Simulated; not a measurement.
# Tb2Os4, r2SCAN +U: a self-consistent calculation at fixed positions

Program: an electronic-structure code (development build), plane waves with its own PAW datasets. The cell is a known structure type with other elements put in, at an estimated volume. It was generated, and needn't be a real material.

## Input

Lengths are in Å, energies in eV and positions fractional. Keys for the starting density, mixing and convergence are left out.

```yaml
crystal:
  lattice:
    - [0.0, 3.98408739, 3.98408739]
    - [3.98408739, 0.0, 3.98408739]
    - [3.98408739, 3.98408739, 0.0]
  atoms:
    - { symbol: Tb, position: [0.0, 0.0, 0.0] }
    - { symbol: Tb, position: [0.25, 0.25, 0.25] }
    - { symbol: Os, position: [0.625, 0.625, 0.625] }
    - { symbol: Os, position: [0.125, 0.625, 0.625] }
    - { symbol: Os, position: [0.625, 0.625, 0.125] }
    - { symbol: Os, position: [0.625, 0.125, 0.625] }
kpoints:
  mp_grid: { grid: [4, 4, 4], shift: [0.0, 0.0, 0.0] }
magnetization:
  spin_polarized: false
scf:
  occupations: { method: fermi_dirac }
hamiltonian:
  pseudopotentials: { kind: paw }
  xc: r2scan
  hubbard: { projectors: atomic, sites: [{ species: Tb, l: f, u_eff: 2.56 }] }
basis:
  ecutwfc: 500
```

## Result

- Free energy: -65492.0432 eV per cell, -10915.3405 eV per atom (its zero depends on the PAW datasets)
- Energy extrapolated to zero smearing: -65491.9101 eV per cell
- Valence electrons: 102
- k-points at the start of the run: 36 (the crystal's symmetry wasn't imposed)
- Spin: not polarised

Electrons near each atom are the smooth valence density's integral over a sphere (radii in Å: Tb 1.40, Os 1.40). The spheres may overlap, only waves up to 11 Å⁻¹ are summed, and the values aren't ionic charges.

| Atom | Electrons |
|---|---|
| Tb 1 | 16.66 |
| Tb 2 | 16.66 |
| Os 3 | 14.65 |
| Os 4 | 14.65 |
| Os 5 | 14.65 |
| Os 6 | 14.65 |

Eigenvalues of the Hubbard occupation matrices (for one spin):

- Tb 1 4f: 0.04 0.04 0.04 1.00 1.00 1.00 1.00
- Tb 2 4f: 0.04 0.04 0.04 1.00 1.00 1.00 1.00

Long-wave Fourier components of the smooth valence density, as the integral over the cell of the density times exp(-iG·r), in electrons:

| h k l | d, Å | Re | Im |
|---|---|---|---|
| 0 1 0 | 4.600 | -2.73 | 2.73 |
| 1 0 0 | 4.600 | -2.73 | 2.73 |
| 0 0 1 | 4.600 | -2.73 | 2.73 |
| 1 1 1 | 4.600 | -2.73 | -2.73 |
| 1 -1 0 | 2.817 | 21.7 | 0.00 |
| 0 1 -1 | 2.817 | 21.7 | 0.00 |
| 1 0 -1 | 2.817 | 21.7 | 0.00 |
| 1 1 2 | 2.817 | 21.7 | 0.00 |
| 1 2 1 | 2.817 | 21.7 | 0.00 |
| 2 1 1 | 2.817 | 21.7 | 0.00 |
| 0 2 1 | 2.402 | 19.2 | 19.2 |
| 1 1 -1 | 2.402 | 19.2 | -19.2 |
| 1 2 0 | 2.402 | 19.2 | 19.2 |
| 1 -1 1 | 2.402 | 19.2 | -19.2 |

This state isn't known to be the ground state. Spin polarisation was switched off, and a magnetic state may lie much lower.
